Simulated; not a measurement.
# HfF6Rb2, r2SCAN: a self-consistent calculation at fixed positions

Program: an electronic-structure code (development build), plane waves with its own PAW datasets. The cell is strained, with displaced atoms. It was generated, and needn't be a real material.

## Input

Lengths are in Å, energies in eV and positions fractional. Keys for the starting density, mixing and convergence are left out.

```yaml
crystal:
  lattice:
    - [6.074494, -0.000353, 0.004129]
    - [-3.037552, 5.261918, -0.004651]
    - [0.003241, -0.002345, 4.775395]
  atoms:
    - { symbol: Hf, position: [0.006656, 0.005938, 0.992754] }
    - { symbol: F, position: [0.206289, 0.846027, 0.19552] }
    - { symbol: F, position: [0.154527, 0.338625, 0.222222] }
    - { symbol: F, position: [0.642581, 0.806572, 0.174421] }
    - { symbol: F, position: [0.861458, 0.171637, 0.755302] }
    - { symbol: F, position: [0.337306, 0.182702, 0.805959] }
    - { symbol: F, position: [0.852296, 0.705533, 0.829362] }
    - { symbol: Rb, position: [0.358053, 0.676007, 0.684851] }
    - { symbol: Rb, position: [0.615347, 0.349515, 0.317671] }
kpoints:
  mp_grid: { grid: [4, 4, 4], shift: [0.0, 0.0, 0.5] }
magnetization:
  spin_polarized: false
scf:
  occupations: { method: fermi_dirac }
  lower_state_search: "off"
hamiltonian:
  pseudopotentials: { kind: paw }
  xc: r2scan
basis:
  ecutwfc: 500
```

## Result

- Free energy: -27161.9458 eV per cell, -3017.9940 eV per atom (its zero depends on the PAW datasets)
- Energy extrapolated to zero smearing: -27161.9458 eV per cell
- Valence electrons: 86
- k-points at the start of the run: 32
- Spin: not polarised

Electrons near each atom are the smooth valence density's integral over a sphere (radii in Å: Hf 1.40, F 0.96, Rb 1.40). The spheres may overlap, only waves up to 11 Å⁻¹ are summed, and the values aren't ionic charges.

| Atom | Electrons |
|---|---|
| Hf 1 | 24.85 |
| F 2 | 6.74 |
| F 3 | 6.75 |
| F 4 | 6.75 |
| F 5 | 6.76 |
| F 6 | 6.79 |
| F 7 | 6.92 |
| Rb 8 | 7.47 |
| Rb 9 | 7.47 |

Long-wave Fourier components of the smooth valence density, as its integral over the cell times exp(-iG·r), in electrons:

| h k l | d, Å | Re | Im |
|---|---|---|---|
| 0 1 0 | 5.262 | 21.6 | 0.25 |
| 1 -1 0 | 5.261 | 25.6 | 1.50 |
| 1 0 0 | 5.261 | 18.9 | -3.73 |
| 0 0 1 | 4.775 | 28.0 | 0.89 |
| 1 -1 1 | 3.539 | 23.4 | 0.14 |
| 0 1 -1 | 3.538 | 20.6 | -0.01 |
| 1 0 1 | 3.537 | 18.5 | 3.33 |
| 1 0 -1 | 3.535 | 25.4 | -4.53 |
| 0 1 1 | 3.534 | 24.9 | 6.46 |
| 1 -1 -1 | 3.533 | 23.2 | -3.90 |
| 1 -2 0 | 3.038 | 14.5 | 0.84 |
| 1 1 0 | 3.038 | 14.8 | -3.65 |
| 2 -1 0 | 3.037 | 14.2 | 5.09 |
| 0 2 0 | 2.631 | -5.94 | 1.28 |

This state isn't known to be the ground state.
